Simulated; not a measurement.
# Ge2O10Na2Ta2, PBE: a self-consistent calculation at fixed positions

Program: an electronic-structure code (development build), plane waves with its own PAW datasets. The cell is strained, with displaced atoms. It was generated, and needn't be a real material.

## Input

Lengths are in Å, energies in eV and positions fractional. Keys for the starting density, mixing and convergence are left out.

```yaml
crystal:
  lattice:
    - [3.392912, 4.435284, -0.007121]
    - [3.453075, -4.481466, 0.005371]
    - [3.112343, -0.011576, -6.746687]
  atoms:
    - { symbol: Ge, position: [0.309016, 0.685762, 0.759235] }
    - { symbol: Ge, position: [0.66582, 0.301211, 0.256086] }
    - { symbol: O, position: [0.326801, 0.909465, 0.893494] }
    - { symbol: O, position: [0.132618, 0.703846, 0.620657] }
    - { symbol: O, position: [0.695265, 0.101798, 0.117848] }
    - { symbol: O, position: [0.883185, 0.304319, 0.388946] }
    - { symbol: Na, position: [0.328773, 0.674461, 0.2567] }
    - { symbol: Na, position: [0.653013, 0.337243, 0.742135] }
    - { symbol: O, position: [0.069511, 0.957609, 0.245293] }
    - { symbol: O, position: [0.953356, 0.06768, 0.740762] }
    - { symbol: Ta, position: [0.997665, 0.01446, 0.016986] }
    - { symbol: Ta, position: [0.013587, 0.984572, 0.506557] }
    - { symbol: O, position: [0.63821, 0.747533, 0.591973] }
    - { symbol: O, position: [0.253468, 0.370298, 0.902323] }
    - { symbol: O, position: [0.355349, 0.24711, 0.40827] }
    - { symbol: O, position: [0.772829, 0.636014, 0.090583] }
kpoints:
  mp_grid: { grid: [4, 4, 3], shift: [0.0, 0.0, 0.0] }
magnetization:
  spin_polarized: false
scf:
  occupations: { method: gaussian, width: 0.2743 }
  lower_state_search: "off"
hamiltonian:
  pseudopotentials: { kind: paw }
  xc: pbe
basis:
  ecutwfc: 420
```

## Result

- Free energy: -37111.8337 eV per cell, -2319.4896 eV per atom (its zero depends on the PAW datasets)
- Energy extrapolated to zero smearing: -37111.8337 eV per cell
- Valence electrons: 132
- k-points at the start of the run: 26
- Spin: not polarised

Electrons near each atom are the smooth valence density's integral over a sphere (radii in Å: Ge 1.40, O 0.95, Na 1.40, Ta 1.40). The spheres may overlap, only waves up to 11 Å⁻¹ are summed, and the values aren't ionic charges.

| Atom | Electrons |
|---|---|
| Ge 1 | 15.32 |
| Ge 2 | 15.06 |
| O 3 | 5.73 |
| O 4 | 5.97 |
| O 5 | 5.87 |
| O 6 | 5.75 |
| Na 7 | 8.29 |
| Na 8 | 8.35 |
| O 9 | 5.92 |
| O 10 | 5.79 |
| Ta 11 | 12.03 |
| Ta 12 | 12.03 |
| O 13 | 5.77 |
| O 14 | 5.85 |
| O 15 | 5.88 |
| O 16 | 5.75 |

Long-wave Fourier components of the smooth valence density, as its integral over the cell times exp(-iG·r), in electrons:

| h k l | d, Å | Re | Im |
|---|---|---|---|
| 0 0 1 | 6.746 | -0.65 | -0.49 |
| 0 1 0 | 5.131 | 11.9 | -0.91 |
| 1 0 0 | 5.067 | 8.28 | -2.88 |
| 0 1 1 | 4.997 | -13.7 | -2.67 |
| 1 0 1 | 4.948 | 14.2 | -0.52 |
| 1 -1 0 | 4.458 | 0.23 | -1.75 |
| 1 -1 1 | 3.724 | -10.6 | 2.39 |
| 1 -1 -1 | 3.715 | 9.63 | 1.78 |
| 0 1 -1 | 3.539 | 17.8 | 2.22 |
| 1 0 -1 | 3.513 | -17.0 | 0.36 |
| 1 1 1 | 3.419 | -1.24 | 0.08 |
| 0 1 2 | 3.408 | 35.1 | -2.72 |
| 1 0 2 | 3.397 | 38.3 | -3.19 |
| 0 0 2 | 3.373 | -19.1 | -1.20 |

This state isn't known to be the ground state.
